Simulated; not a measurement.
# VCs2H6, PBE: a self-consistent calculation at fixed positions

Program: an electronic-structure code (development build), plane waves with its own PAW datasets. The cell is a known structure type with other elements put in, at an estimated volume. It was generated, and needn't be a real material.

## Input

Lengths are in Å, energies in eV and positions fractional. Keys for the starting density, mixing and convergence are left out.

```yaml
crystal:
  lattice:
    - [5.897191, 0.0, 0.0]
    - [-2.948596, 5.107121, 0.0]
    - [0.0, 0.0, 4.749645]
  atoms:
    - { symbol: V, position: [0.0, 0.0, 0.0] }
    - { symbol: Cs, position: [0.6667, 0.3333, 0.3072] }
    - { symbol: Cs, position: [0.3333, 0.6667, 0.6928] }
    - { symbol: H, position: [0.144, 0.856, 0.2083] }
    - { symbol: H, position: [0.144, 0.288, 0.2083] }
    - { symbol: H, position: [0.712, 0.856, 0.2083] }
    - { symbol: H, position: [0.856, 0.144, 0.7917] }
    - { symbol: H, position: [0.288, 0.144, 0.7917] }
    - { symbol: H, position: [0.856, 0.712, 0.7917] }
kpoints:
  mp_grid: { grid: [4, 4, 4], shift: [0.0, 0.0, 0.0] }
magnetization:
  spin_polarized: false
scf:
  occupations: { method: fermi_dirac }
  lower_state_search: "off"
hamiltonian:
  pseudopotentials: { kind: paw }
  xc: pbe
basis:
  ecutwfc: 420
```

## Result

- Free energy: -14347.7735 eV per cell, -1594.1971 eV per atom (its zero depends on the PAW datasets)
- Energy extrapolated to zero smearing: -14347.6472 eV per cell
- Valence electrons: 37
- k-points at the start of the run: 24
- Spin: not polarised

Electrons near each atom are the smooth valence density's integral over a sphere (radii in Å: V 1.40, Cs 1.40, H 0.66). The spheres may overlap, only waves up to 11 Å⁻¹ are summed, and the values aren't ionic charges.

| Atom | Electrons |
|---|---|
| V 1 | 12.14 |
| Cs 2 | 6.71 |
| Cs 3 | 6.71 |
| H 4 | 0.66 |
| H 5 | 0.66 |
| H 6 | 0.66 |
| H 7 | 0.66 |
| H 8 | 0.66 |
| H 9 | 0.66 |

Long-wave Fourier components of the smooth valence density, as its integral over the cell times exp(-iG·r), in electrons:

| h k l | d, Å | Re | Im |
|---|---|---|---|
| 0 1 0 | 5.107 | 6.77 | 0.00 |
| 1 0 0 | 5.107 | 6.77 | 0.00 |
| 1 -1 0 | 5.107 | 6.77 | 0.00 |
| 0 0 1 | 4.750 | 8.01 | 0.00 |
| 0 1 1 | 3.478 | 5.40 | 0.00 |
| 0 1 -1 | 3.478 | 16.1 | 0.00 |
| 1 0 1 | 3.478 | 16.1 | 0.00 |
| 1 0 -1 | 3.478 | 5.40 | 0.00 |
| 1 -1 1 | 3.478 | 5.40 | 0.00 |
| 1 -1 -1 | 3.478 | 16.1 | 0.00 |
| 1 1 0 | 2.949 | 12.5 | 0.00 |
| 1 -2 0 | 2.949 | 12.5 | 0.00 |
| 2 -1 0 | 2.949 | 12.5 | 0.00 |
| 0 2 0 | 2.554 | 3.36 | 0.00 |

This state isn't known to be the ground state.
